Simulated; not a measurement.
# Ba2Si2Zn2, r2SCAN: a self-consistent calculation at fixed positions

Program: an electronic-structure code (development build), plane waves with its own PAW datasets. The cell is strained, with displaced atoms. It was generated, and needn't be a real material.

## Input

Lengths are in Å, energies in eV and positions fractional. Keys for the starting density, mixing and convergence are left out.

```yaml
crystal:
  lattice:
    - [2.1859, 3.8565, -0.075064]
    - [-2.254068, 3.895858, 0.010442]
    - [-0.18873, -0.08235, 9.933547]
  atoms:
    - { symbol: Ba, position: [0.004887, 0.012825, 0.003917] }
    - { symbol: Ba, position: [0.996043, 0.015792, 0.500381] }
    - { symbol: Si, position: [0.329466, 0.336213, 0.250255] }
    - { symbol: Si, position: [0.674262, 0.692616, 0.753703] }
    - { symbol: Zn, position: [0.351191, 0.350403, 0.746026] }
    - { symbol: Zn, position: [0.665328, 0.667869, 0.252518] }
kpoints:
  mp_grid: { grid: [5, 5, 2], shift: [0.0, 0.0, 0.5] }
magnetization:
  spin_polarized: false
scf:
  occupations: { method: fermi_dirac }
  lower_state_search: "off"
hamiltonian:
  pseudopotentials: { kind: paw }
  xc: r2scan
basis:
  ecutwfc: 500
```

## Result

- Free energy: -19861.0332 eV per cell, -3310.1722 eV per atom (its zero depends on the PAW datasets)
- Energy extrapolated to zero smearing: -19861.0024 eV per cell
- Valence electrons: 52
- k-points at the start of the run: 25
- Spin: not polarised

Electrons near each atom are the smooth valence density's integral over a sphere (radii in Å: Ba 1.40, Si 1.40, Zn 1.40). The spheres may overlap, only waves up to 11 Å⁻¹ are summed, and the values aren't ionic charges.

| Atom | Electrons |
|---|---|
| Ba 1 | 7.34 |
| Ba 2 | 7.34 |
| Si 3 | 3.18 |
| Si 4 | 3.17 |
| Zn 5 | 11.24 |
| Zn 6 | 11.25 |

Long-wave Fourier components of the smooth valence density, as the integral over the cell of the density times exp(-iG·r), in electrons:

| h k l | d, Å | Re | Im |
|---|---|---|---|
| 0 0 1 | 9.927 | -0.40 | -0.20 |
| 0 0 2 | 4.963 | -13.3 | -0.41 |
| 0 1 0 | 3.881 | -2.10 | -0.15 |
| 1 1 0 | 3.875 | -0.01 | 0.15 |
| 1 0 0 | 3.821 | -2.41 | 0.53 |
| 0 1 1 | 3.646 | 12.6 | -0.51 |
| 1 1 -1 | 3.631 | 14.2 | -1.76 |
| 1 0 -1 | 3.617 | -12.1 | 0.71 |
| 1 1 1 | 3.589 | -13.9 | 1.17 |
| 0 1 -1 | 3.584 | -12.2 | 0.89 |
| 1 0 1 | 3.517 | 12.5 | -1.00 |
| 0 0 3 | 3.309 | 1.00 | -0.24 |
| 0 1 2 | 3.095 | 16.9 | -1.37 |
| 1 0 -2 | 3.090 | 18.4 | -0.42 |

This state isn't known to be the ground state.
